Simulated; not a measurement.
# MoKRbF6, PBE: a self-consistent calculation at fixed positions

Program: an electronic-structure code (development build), plane waves with its own PAW datasets. The cell is a crystal's, with a point defect. It was generated, and needn't be a real material.

## Input

Lengths are in Å, energies in eV and positions fractional. Keys for the starting density, mixing and convergence are left out.

```yaml
crystal:
  lattice:
    - [0.048947, 4.437569, 4.660176]
    - [4.389614, 0.156124, 4.553]
    - [4.554302, 4.49508, -0.008564]
  atoms:
    - { symbol: Mo, position: [0.980902, 0.0126, 0.009248] }
    - { symbol: K, position: [0.508186, 0.499289, 0.51254] }
    - { symbol: Rb, position: [0.236369, 0.305105, 0.223084] }
    - { symbol: F, position: [0.757226, 0.179565, 0.258075] }
    - { symbol: F, position: [0.266871, 0.760977, 0.197258] }
    - { symbol: F, position: [0.238699, 0.796968, 0.783588] }
    - { symbol: F, position: [0.76448, 0.20083, 0.779257] }
    - { symbol: F, position: [0.226947, 0.243821, 0.781351] }
    - { symbol: F, position: [0.813311, 0.764577, 0.209994] }
kpoints:
  mp_grid: { grid: [4, 4, 4], shift: [0.0, 0.0, 0.5] }
magnetization:
  spin_polarized: false
scf:
  occupations: { method: fermi_dirac }
  lower_state_search: "off"
hamiltonian:
  pseudopotentials: { kind: paw }
  xc: pbe
basis:
  ecutwfc: 420
```

## Result

- Free energy: -14617.5033 eV per cell, -1624.1670 eV per atom (its zero depends on the PAW datasets)
- Energy extrapolated to zero smearing: -14617.3242 eV per cell
- Valence electrons: 74
- k-points at the start of the run: 32
- Spin: not polarised

Electrons near each atom are the smooth valence density's integral over a sphere (radii in Å: Mo 1.40, K 1.40, Rb 1.40, F 0.96). The spheres may overlap, only waves up to 11 Å⁻¹ are summed, and the values aren't ionic charges.

| Atom | Electrons |
|---|---|
| Mo 1 | 12.99 |
| K 2 | 7.94 |
| Rb 3 | 7.45 |
| F 4 | 6.74 |
| F 5 | 6.68 |
| F 6 | 6.71 |
| F 7 | 6.72 |
| F 8 | 6.66 |
| F 9 | 6.73 |

Long-wave Fourier components of the smooth valence density, as its integral over the cell times exp(-iG·r), in electrons:

| h k l | d, Å | Re | Im |
|---|---|---|---|
| 0 0 1 | 5.262 | 12.2 | -6.29 |
| 1 1 1 | 5.250 | 11.7 | 6.84 |
| 1 0 0 | 5.165 | 8.33 | -5.44 |
| 0 1 0 | 5.006 | 9.37 | -6.25 |
| 1 1 0 | 4.609 | 23.7 | 4.85 |
| 0 1 1 | 4.442 | 24.3 | 2.34 |
| 1 0 1 | 4.384 | 23.5 | -4.20 |
| 1 0 -1 | 3.241 | 7.72 | -0.78 |
| 2 1 1 | 3.213 | 6.93 | 2.19 |
| 1 1 2 | 3.199 | 8.40 | -2.52 |
| 1 2 1 | 3.157 | 8.93 | 0.55 |
| 0 1 -1 | 3.141 | 6.56 | 0.37 |
| 1 -1 0 | 3.047 | 6.60 | 4.92 |
| 2 1 0 | 2.782 | -7.66 | 6.93 |

This state isn't known to be the ground state.
